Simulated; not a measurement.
# F6AuO2, r2SCANh: a self-consistent calculation at fixed positions

Program: an electronic-structure code (development build), plane waves with its own PAW datasets. The cell is strained, with displaced atoms. It was generated, and needn't be a real material.

## Input

Lengths are in Å, energies in eV and positions fractional. Keys for the starting density, mixing and convergence are left out.

```yaml
crystal:
  lattice:
    - [4.980706, 0.007448, -0.018393]
    - [-1.039591, 4.893051, 0.009652]
    - [-0.080693, -1.021713, 4.952466]
  atoms:
    - { symbol: F, position: [0.088094, 0.75471, 0.673353] }
    - { symbol: F, position: [0.966887, 0.244102, 0.320103] }
    - { symbol: F, position: [0.315685, 0.979737, 0.183198] }
    - { symbol: F, position: [0.666715, 0.059157, 0.827063] }
    - { symbol: Au, position: [0.983347, 0.010379, 0.991395] }
    - { symbol: O, position: [0.526177, 0.410922, 0.554115] }
    - { symbol: O, position: [0.465273, 0.574481, 0.445625] }
    - { symbol: F, position: [0.219192, 0.305027, 0.943549] }
    - { symbol: F, position: [0.765127, 0.667735, 0.077903] }
kpoints:
  mp_grid: { grid: [2, 3, 2], shift: [0, 0, 0] }
magnetization:
  spin_polarized: false
scf:
  occupations: { method: fermi_dirac }
hamiltonian:
  pseudopotentials: { kind: paw }
  xc: r2scanh
basis:
  ecutwfc: 500
```

## Result

The hybrid ran on the mesh above. Its free energy and density were then corrected to a 4×4×4 mesh, by adding the change that an r2SCAN run showed between the two meshes.

- Free energy: -19138.0040 eV per cell, -2126.4449 eV per atom (its zero depends on the PAW datasets)
- Valence electrons: 73
- k-points at the start of the run: 8
- Spin: not polarised

Electrons near each atom are the smooth valence density's integral over a sphere (radii in Å: F 0.96, Au 1.40, O 0.95). The spheres may overlap, only waves up to 11 Å⁻¹ are summed, and the values aren't ionic charges.

| Atom | Electrons |
|---|---|
| F 1 | 6.64 |
| F 2 | 6.72 |
| F 3 | 6.68 |
| F 4 | 6.73 |
| Au 5 | 19.01 |
| O 6 | 5.92 |
| O 7 | 5.91 |
| F 8 | 6.83 |
| F 9 | 6.66 |

Long-wave Fourier components of the smooth valence density, as the integral over the cell of the density times exp(-iG·r), in electrons:

| h k l | d, Å | Re | Im |
|---|---|---|---|
| 0 0 1 | 4.953 | 17.2 | -0.30 |
| 1 0 0 | 4.864 | 12.9 | -0.98 |
| 0 1 0 | 4.795 | 13.6 | -3.25 |
| 0 1 -1 | 3.854 | 23.3 | -3.08 |
| 1 -1 0 | 3.852 | 18.4 | 1.01 |
| 1 0 -1 | 3.583 | 17.0 | 2.83 |
| 1 0 1 | 3.368 | 13.3 | 1.93 |
| 1 -1 1 | 3.221 | 13.8 | -1.22 |
| 0 1 1 | 3.144 | 16.8 | -1.09 |
| 1 1 0 | 3.099 | 10.8 | -1.00 |
| 1 -1 -1 | 2.888 | 10.7 | 4.10 |
| 1 1 -1 | 2.853 | 11.7 | -3.81 |
| 0 0 2 | 2.477 | 9.38 | 0.33 |
| 1 1 1 | 2.447 | -25.7 | 2.06 |

This state isn't known to be the ground state.
